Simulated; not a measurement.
# Ni2F4, PBEsol +U: a self-consistent calculation at fixed positions

Program: an electronic-structure code (development build), plane waves with its own PAW datasets. The cell is a known structure type with other elements put in, at an estimated volume. It was generated, and needn't be a real material.

## Input

Lengths are in Å, energies in eV and positions fractional. Keys for the starting density, mixing and convergence are left out.

```yaml
crystal:
  lattice:
    - [4.7325308, 0.0, 0.0]
    - [0.0, 4.7325308, 0.0]
    - [0.0, 0.0, 3.11093706]
  atoms:
    - { symbol: Ni, position: [0.0, 0.0, 0.0], spin: 2.0 }
    - { symbol: Ni, position: [0.5, 0.5, 0.5], spin: -2.0 }
    - { symbol: F, position: [0.304, 0.304, 0.0] }
    - { symbol: F, position: [0.696, 0.696, 0.0] }
    - { symbol: F, position: [0.804, 0.196, 0.5] }
    - { symbol: F, position: [0.196, 0.804, 0.5] }
kpoints:
  mp_grid: { grid: [4, 4, 6], shift: [0.5, 0.5, 0.0] }
magnetization:
  spin_polarized: true
scf:
  occupations: { method: fermi_dirac, width: 0.0581 }
hamiltonian:
  pseudopotentials: { kind: paw }
  xc: pbesol
  hubbard:
    projectors: all-electron-ortho-atomic
    sites: [{ species: Ni, l: d, u_eff: 1.67 }]
basis:
  ecutwfc: 420
```

## Result

- Free energy: -14809.7422 eV per cell, -2468.2904 eV per atom (its zero depends on the PAW datasets)
- Energy extrapolated to zero smearing: -14809.7422 eV per cell
- Valence electrons: 64
- k-points at the start of the run: 24
- Spin: collinear
- Total spin moment of the cell: about 0.0 μB

Electrons near each atom are the smooth valence density's integral over a sphere (radii in Å: Ni 1.38, F 0.96). The spheres may overlap, only waves up to 11 Å⁻¹ are summed, and the values aren't ionic charges. The spin moments are the program's own, from other spheres that don't overlap.

| Atom | Electrons | Spin moment, μB |
|---|---|---|
| Ni 1 | 17.51 | 1.66 |
| Ni 2 | 17.51 | -1.66 |
| F 3 | 6.71 | -0.04 |
| F 4 | 6.71 | -0.04 |
| F 5 | 6.71 | 0.04 |
| F 6 | 6.71 | 0.04 |

Long-wave Fourier components of the smooth valence density, as its integral over the cell times exp(-iG·r), in electrons:

| h k l | d, Å | Re | Im |
|---|---|---|---|
| 1 1 0 | 3.346 | 30.5 | 0.00 |
| 1 -1 0 | 3.346 | 30.5 | 0.00 |
| 0 1 1 | 2.600 | 18.3 | 0.00 |
| 0 1 -1 | 2.600 | 18.3 | 0.00 |
| 1 0 1 | 2.600 | 18.3 | 0.00 |
| 1 0 -1 | 2.600 | 18.3 | 0.00 |
| 0 2 0 | 2.366 | 9.22 | 0.00 |
| 2 0 0 | 2.366 | 9.22 | 0.00 |
| 1 1 1 | 2.279 | -16.0 | 0.00 |
| 1 1 -1 | 2.279 | -16.0 | 0.00 |
| 1 -1 1 | 2.279 | 16.0 | 0.00 |
| 1 -1 -1 | 2.279 | 16.0 | 0.00 |
| 1 2 0 | 2.116 | 9.96 | 0.00 |
| 1 -2 0 | 2.116 | -9.96 | 0.00 |

This state isn't known to be the ground state.
